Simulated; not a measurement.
# Se4Lu4, a composed functional: a self-consistent calculation at fixed positions

Program: an electronic-structure code (development build), plane waves with its own PAW datasets. The cell is strained, with displaced atoms. It was generated, and needn't be a real material.

## Input

Lengths are in Å, energies in eV and positions fractional. Keys for the starting density, mixing and convergence are left out.

```yaml
crystal:
  lattice:
    - [-2.826439, -0.002376, 2.797006]
    - [2.826243, -5.66916, 2.801562]
    - [2.91232, 5.750487, 2.878137]
  atoms:
    - { symbol: Se, position: [0.011975, 0.244938, 0.75935] }
    - { symbol: Se, position: [0.993055, 0.751684, 0.273095] }
    - { symbol: Se, position: [0.501568, 0.252205, 0.23931] }
    - { symbol: Se, position: [0.494921, 0.762186, 0.772436] }
    - { symbol: Lu, position: [0.981663, 0.998392, 0.002202] }
    - { symbol: Lu, position: [0.996728, 0.501359, 0.511487] }
    - { symbol: Lu, position: [0.497165, 0.994436, 0.492052] }
    - { symbol: Lu, position: [0.517862, 0.513165, 0.002573] }
kpoints:
  mp_grid: { grid: [5, 3, 3], shift: [0.0, 0.5, 0.5] }
magnetization:
  spin_polarized: false
scf:
  occupations: { method: fermi_dirac }
  lower_state_search: "off"
hamiltonian:
  pseudopotentials: { kind: paw }
  xc:
    exchange: { pbe: { weight: 1.0, kappa: 0.471, mu: 0.2203 } }
    correlation: pbesol
basis:
  ecutwfc: 420
```

## Result

- Free energy: -80811.5193 eV per cell, -10101.4399 eV per atom (its zero depends on the PAW datasets)
- Energy extrapolated to zero smearing: -80811.4542 eV per cell
- Valence electrons: 164
- k-points at the start of the run: 23
- Spin: not polarised

Electrons near each atom are the smooth valence density's integral over a sphere (radii in Å: Se 1.40, Lu 1.40). The spheres may overlap, only waves up to 11 Å⁻¹ are summed, and the values aren't ionic charges.

| Atom | Electrons |
|---|---|
| Se 1 | 15.19 |
| Se 2 | 15.25 |
| Se 3 | 15.20 |
| Se 4 | 15.25 |
| Lu 5 | 22.96 |
| Lu 6 | 22.86 |
| Lu 7 | 22.92 |
| Lu 8 | 22.91 |

Long-wave Fourier components of the smooth valence density, as its integral over the cell times exp(-iG·r), in electrons:

| h k l | d, Å | Re | Im |
|---|---|---|---|
| 0 0 1 | 6.655 | 1.88 | -0.16 |
| 0 1 0 | 6.530 | 1.60 | 3.07 |
| 0 1 -1 | 5.709 | 0.11 | 0.30 |
| 0 1 1 | 4.036 | 0.27 | -1.65 |
| 1 0 0 | 3.976 | -0.05 | 3.87 |
| 0 1 -2 | 3.470 | 5.88 | -1.62 |
| 1 0 -1 | 3.427 | -5.35 | 1.48 |
| 0 2 -1 | 3.416 | -1.13 | -3.46 |
| 1 -1 0 | 3.408 | 0.60 | 1.06 |
| 1 0 1 | 3.400 | -1.52 | 6.46 |
| 1 1 0 | 3.384 | -1.60 | -2.45 |
| 0 0 2 | 3.327 | 27.0 | 4.52 |
| 0 2 0 | 3.265 | 25.8 | -0.06 |
| 1 1 -1 | 3.264 | 25.7 | -1.43 |

This state isn't known to be the ground state.
